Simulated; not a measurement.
# ZrF6Cs2, a composed functional: a self-consistent calculation at fixed positions

Program: an electronic-structure code (development build), plane waves with its own PAW datasets. The cell is strained, with displaced atoms. It was generated, and needn't be a real material.

## Input

Lengths are in Å, energies in eV and positions fractional. Keys for the starting density, mixing and convergence are left out.

```yaml
crystal:
  lattice:
    - [3.204831, 5.566443, 0.017446]
    - [-3.197152, 5.562009, 0.007699]
    - [0.007618, 0.011346, 5.037227]
  atoms:
    - { symbol: Zr, position: [0.005145, 0.000815, 0.981021] }
    - { symbol: F, position: [0.1621, 0.678341, 0.203593] }
    - { symbol: F, position: [0.172151, 0.175879, 0.200784] }
    - { symbol: F, position: [0.685693, 0.17328, 0.199579] }
    - { symbol: F, position: [0.825709, 0.325678, 0.793706] }
    - { symbol: F, position: [0.303686, 0.849619, 0.780321] }
    - { symbol: F, position: [0.853828, 0.824961, 0.789017] }
    - { symbol: Cs, position: [0.336258, 0.32548, 0.685202] }
    - { symbol: Cs, position: [0.660039, 0.665503, 0.288779] }
kpoints:
  mp_grid: { grid: [3, 3, 4], shift: [0.5, 0.0, 0.0] }
magnetization:
  spin_polarized: false
scf:
  occupations: { method: gaussian, width: 0.0135 }
  lower_state_search: "off"
hamiltonian:
  pseudopotentials: { kind: paw }
  xc: { exchange: { pbe: 0.28, slater: 0.72 }, correlation: pbe }
basis:
  ecutwfc: 420
```

## Result

- Free energy: -19846.4071 eV per cell, -2205.1563 eV per atom (its zero depends on the PAW datasets)
- Energy extrapolated to zero smearing: -19846.4071 eV per cell
- Valence electrons: 72
- k-points at the start of the run: 19
- Spin: not polarised

Electrons near each atom are the smooth valence density's integral over a sphere (radii in Å: Zr 1.40, F 0.96, Cs 1.40). The spheres may overlap, only waves up to 11 Å⁻¹ are summed, and the values aren't ionic charges.

| Atom | Electrons |
|---|---|
| Zr 1 | 10.33 |
| F 2 | 6.65 |
| F 3 | 6.64 |
| F 4 | 6.66 |
| F 5 | 6.67 |
| F 6 | 6.71 |
| F 7 | 6.66 |
| Cs 8 | 6.67 |
| Cs 9 | 6.67 |

Long-wave Fourier components of the smooth valence density, as its integral over the cell times exp(-iG·r), in electrons:

| h k l | d, Å | Re | Im |
|---|---|---|---|
| 1 1 0 | 5.564 | 11.6 | -0.09 |
| 1 0 0 | 5.553 | 11.3 | -0.87 |
| 0 1 0 | 5.546 | 10.0 | -0.71 |
| 0 0 1 | 5.037 | 15.4 | 0.98 |
| 1 1 1 | 3.743 | 12.4 | 1.16 |
| 1 0 1 | 3.740 | 8.75 | 2.34 |
| 0 1 -1 | 3.729 | 12.6 | -2.28 |
| 0 1 1 | 3.728 | 7.08 | 1.48 |
| 1 1 -1 | 3.726 | 8.52 | -1.77 |
| 1 0 -1 | 3.722 | 12.8 | -1.30 |
| 2 1 0 | 3.212 | 2.12 | 2.59 |
| 1 2 0 | 3.208 | 1.59 | -0.20 |
| 1 -1 0 | 3.201 | 1.74 | -2.93 |
| 2 2 0 | 2.782 | -9.15 | 0.31 |

This state isn't known to be the ground state.
